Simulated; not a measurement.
# Sb2FeDy5Gd, a composed functional: a self-consistent calculation at fixed positions

Program: an electronic-structure code (development build), plane waves with its own PAW datasets. The cell is a crystal's, with a point defect. It was generated, and needn't be a real material.

## Input

Lengths are in Å, energies in eV and positions fractional. Keys for the starting density, mixing and convergence are left out.

```yaml
crystal:
  lattice:
    - [4.036765, 6.908328, -0.017068]
    - [-3.992848, 6.882973, -0.011312]
    - [-0.002936, -0.008358, 4.080269]
  atoms:
    - { symbol: Sb, position: [0.338393, 0.327969, 0.011538] }
    - { symbol: Sb, position: [0.663499, 0.658455, 0.999176] }
    - { symbol: Fe, position: [0.994162, 0.001457, 0.492604] }
    - { symbol: Dy, position: [0.595041, 0.402955, 0.484339] }
    - { symbol: Dy, position: [0.396662, 0.008735, 0.523476] }
    - { symbol: Gd, position: [0.000299, 0.586837, 0.505728] }
    - { symbol: Dy, position: [0.224482, 0.762981, 0.008588] }
    - { symbol: Dy, position: [0.764398, 0.995124, 0.016207] }
    - { symbol: Dy, position: [0.991567, 0.242913, 0.004594] }
kpoints:
  mp_grid: { grid: [3, 3, 5], shift: [0.0, 0.5, 0.5] }
magnetization:
  spin_polarized: false
scf:
  occupations: { method: fermi_dirac }
  lower_state_search: standard
hamiltonian:
  pseudopotentials: { kind: paw }
  xc: { exchange: r2scan, correlation: pbe }
basis:
  ecutwfc: 500
```

## Result

- Free energy: -79883.7751 eV per cell, -8875.9750 eV per atom (its zero depends on the PAW datasets)
- Energy extrapolated to zero smearing: -79883.0419 eV per cell
- Valence electrons: 164
- k-points at the start of the run: 23
- Spin: not polarised

Electrons near each atom are the smooth valence density's integral over a sphere (radii in Å: Sb 1.40, Fe 1.40, Dy 1.40, Gd 1.40). The spheres may overlap, only waves up to 11 Å⁻¹ are summed, and the values aren't ionic charges.

| Atom | Electrons |
|---|---|
| Sb 1 | 13.40 |
| Sb 2 | 13.38 |
| Fe 3 | 15.71 |
| Dy 4 | 17.85 |
| Dy 5 | 17.82 |
| Gd 6 | 15.90 |
| Dy 7 | 17.94 |
| Dy 8 | 17.95 |
| Dy 9 | 17.94 |

Long-wave Fourier components of the smooth valence density, as its integral over the cell times exp(-iG·r), in electrons:

| h k l | d, Å | Re | Im |
|---|---|---|---|
| 1 0 0 | 6.958 | 10.3 | 0.97 |
| 0 1 0 | 6.920 | 11.3 | -3.23 |
| 1 1 0 | 6.896 | 12.7 | -0.12 |
| 0 0 1 | 4.080 | 11.0 | -2.97 |
| 1 -1 0 | 4.015 | 5.20 | -4.63 |
| 2 1 0 | 4.000 | 7.45 | 3.63 |
| 1 2 0 | 3.979 | 1.72 | 1.90 |
| 1 0 -1 | 3.525 | 2.89 | 1.97 |
| 1 1 -1 | 3.518 | -0.92 | 6.31 |
| 0 1 -1 | 3.516 | 1.82 | 1.58 |
| 1 0 1 | 3.515 | 6.98 | 0.05 |
| 0 1 1 | 3.514 | -0.59 | 3.66 |
| 1 1 1 | 3.505 | 4.49 | -2.85 |
| 2 0 0 | 3.479 | 10.8 | 1.02 |

This state isn't known to be the ground state.
